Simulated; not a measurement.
# Al2H6, r2SCAN: a self-consistent calculation at fixed positions

Program: an electronic-structure code (development build), plane waves with its own PAW datasets. The cell matches entry 4343802 of the Crystallography Open Database, at 0.982 times its volume per atom.

## Input

Lengths are in Å, energies in eV and positions fractional. Keys for the starting density, mixing and convergence are left out.

```yaml
crystal:
  lattice:
    - [2.201798, 3.813625, 0.0]
    - [-2.201798, 3.813625, 0.0]
    - [0.0, -2.542416, 3.900615]
  atoms:
    - { symbol: Al, position: [0.0, 0.0, 0.0] }
    - { symbol: Al, position: [0.5, 0.5, 0.5] }
    - { symbol: H, position: [0.878, 0.622, 0.75] }
    - { symbol: H, position: [0.25, 0.878, 0.75] }
    - { symbol: H, position: [0.622, 0.25, 0.75] }
    - { symbol: H, position: [0.122, 0.378, 0.25] }
    - { symbol: H, position: [0.75, 0.122, 0.25] }
    - { symbol: H, position: [0.378, 0.75, 0.25] }
kpoints:
  mp_grid: { grid: [5, 5, 5], shift: [0.0, 0.0, 0.5] }
magnetization:
  spin_polarized: false
scf:
  occupations: { method: fermi_dirac, width: 0.1244 }
  lower_state_search: "off"
hamiltonian:
  pseudopotentials: { kind: paw }
  xc: r2scan
basis:
  ecutwfc: 500
```

## Result

- Free energy: -1177.0402 eV per cell, -147.1300 eV per atom (its zero depends on the PAW datasets)
- Energy extrapolated to zero smearing: -1177.0402 eV per cell
- Valence electrons: 12
- k-points at the start of the run: 19
- Spin: not polarised

Electrons near each atom are the smooth valence density's integral over a sphere (radii in Å: Al 1.40, H 0.66). The spheres may overlap, only waves up to 11 Å⁻¹ are summed, and the values aren't ionic charges.

| Atom | Electrons |
|---|---|
| Al 1 | 2.52 |
| Al 2 | 2.52 |
| H 3 | 0.76 |
| H 4 | 0.76 |
| H 5 | 0.76 |
| H 6 | 0.76 |
| H 7 | 0.76 |
| H 8 | 0.76 |

Long-wave Fourier components of the smooth valence density, as its integral over the cell times exp(-iG·r), in electrons:

| h k l | d, Å | Re | Im |
|---|---|---|---|
| 1 1 0 | 3.195 | 1.76 | 0.00 |
| 0 1 -1 | 3.195 | 1.76 | 0.00 |
| 1 0 -1 | 3.195 | 1.76 | 0.00 |
| 1 1 -2 | 2.321 | -0.52 | 0.00 |
| 0 1 1 | 2.321 | -0.52 | 0.00 |
| 1 0 1 | 2.321 | -0.52 | 0.00 |
| 1 2 -1 | 2.202 | -1.73 | 0.00 |
| 1 -1 0 | 2.202 | -1.73 | 0.00 |
| 2 1 -1 | 2.202 | -1.73 | 0.00 |
| 0 0 2 | 1.950 | -3.27 | 0.00 |
| 1 2 0 | 1.917 | 2.39 | 0.00 |
| 1 2 -2 | 1.917 | -2.39 | 0.00 |
| 2 1 0 | 1.917 | -2.39 | 0.00 |
| 2 1 -2 | 1.917 | 2.39 | 0.00 |

This state isn't known to be the ground state.
